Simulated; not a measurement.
# Al4B7Fe8, r2SCAN: a self-consistent calculation at fixed positions

Program: an electronic-structure code (development build), plane waves with its own PAW datasets. The cell is a crystal's, with a point defect. It was generated, and needn't be a real material.

## Input

Lengths are in Å, energies in eV and positions fractional. Keys for the starting density, mixing and convergence are left out.

```yaml
crystal:
  lattice:
    - [5.688705, 0.008616, 0.008271]
    - [1.414036, -5.372677, 0.009937]
    - [2.836217, 0.0125, -5.591447]
  atoms:
    - { symbol: Al, position: [0.986716, 0.019634, 0.007843] }
    - { symbol: Al, position: [0.510544, 0.005371, 0.974205] }
    - { symbol: Al, position: [0.249671, 0.00428, 0.496636] }
    - { symbol: Al, position: [0.740143, 0.995868, 0.506411] }
    - { symbol: B, position: [0.110955, 0.579637, 0.0169] }
    - { symbol: B, position: [0.576687, 0.554255, 0.021024] }
    - { symbol: B, position: [0.367589, 0.538552, 0.510918] }
    - { symbol: B, position: [0.842765, 0.580494, 0.493742] }
    - { symbol: B, position: [0.385739, 0.455056, 0.002335] }
    - { symbol: B, position: [0.886885, 0.438647, 0.998012] }
    - { symbol: B, position: [0.66556, 0.418115, 0.499021] }
    - { symbol: Fe, position: [0.068903, 0.272219, 0.247452] }
    - { symbol: Fe, position: [0.546008, 0.311118, 0.265876] }
    - { symbol: Fe, position: [0.282222, 0.31293, 0.759645] }
    - { symbol: Fe, position: [0.794596, 0.287414, 0.76441] }
    - { symbol: Fe, position: [0.197735, 0.695373, 0.244848] }
    - { symbol: Fe, position: [0.711181, 0.71708, 0.222992] }
    - { symbol: Fe, position: [0.464013, 0.725129, 0.751655] }
    - { symbol: Fe, position: [0.953541, 0.703077, 0.738428] }
kpoints:
  mp_grid: { grid: [4, 4, 3], shift: [0.0, 0.0, 0.5] }
magnetization:
  spin_polarized: false
scf:
  occupations: { method: fermi_dirac }
  lower_state_search: "off"
hamiltonian:
  pseudopotentials: { kind: paw }
  xc: r2scan
basis:
  ecutwfc: 500
```

## Result

- Free energy: -39143.3065 eV per cell, -2060.1740 eV per atom (its zero depends on the PAW datasets)
- Energy extrapolated to zero smearing: -39143.0509 eV per cell
- Valence electrons: 161
- k-points at the start of the run: 26
- Spin: not polarised

Electrons near each atom are the smooth valence density's integral over a sphere (radii in Å: Al 1.40, B 1.15, Fe 1.40). The spheres may overlap, only waves up to 11 Å⁻¹ are summed, and the values aren't ionic charges.

| Atom | Electrons |
|---|---|
| Al 1 | 2.74 |
| Al 2 | 2.75 |
| Al 3 | 2.51 |
| Al 4 | 2.79 |
| B 5 | 3.92 |
| B 6 | 4.19 |
| B 7 | 3.63 |
| B 8 | 3.54 |
| B 9 | 4.34 |
| B 10 | 3.79 |
| B 11 | 3.83 |
| Fe 12 | 16.46 |
| Fe 13 | 16.88 |
| Fe 14 | 16.78 |
| Fe 15 | 16.61 |
| Fe 16 | 16.84 |
| Fe 17 | 16.69 |
| Fe 18 | 16.71 |
| Fe 19 | 16.42 |

Long-wave Fourier components of the smooth valence density, as its integral over the cell times exp(-iG·r), in electrons:

| h k l | d, Å | Re | Im |
|---|---|---|---|
| 0 0 1 | 5.596 | 5.34 | -0.10 |
| 0 1 0 | 5.375 | -38.1 | 1.35 |
| 1 0 0 | 4.943 | -0.52 | 1.07 |
| 1 0 1 | 4.935 | -0.93 | -1.03 |
| 1 1 0 | 4.140 | -0.04 | 0.97 |
| 1 1 1 | 4.128 | -0.34 | -3.55 |
| 0 1 -1 | 3.882 | -1.76 | 0.21 |
| 0 1 1 | 3.871 | -2.94 | 1.01 |
| 1 -1 1 | 3.284 | -2.37 | -0.82 |
| 1 -1 0 | 3.283 | 4.24 | 1.73 |
| 1 0 -1 | 3.091 | 2.81 | -0.44 |
| 1 0 2 | 3.085 | -0.48 | -0.57 |
| 1 1 -1 | 2.864 | -3.47 | -0.39 |
| 1 1 2 | 2.853 | 1.98 | 3.96 |

This state isn't known to be the ground state.
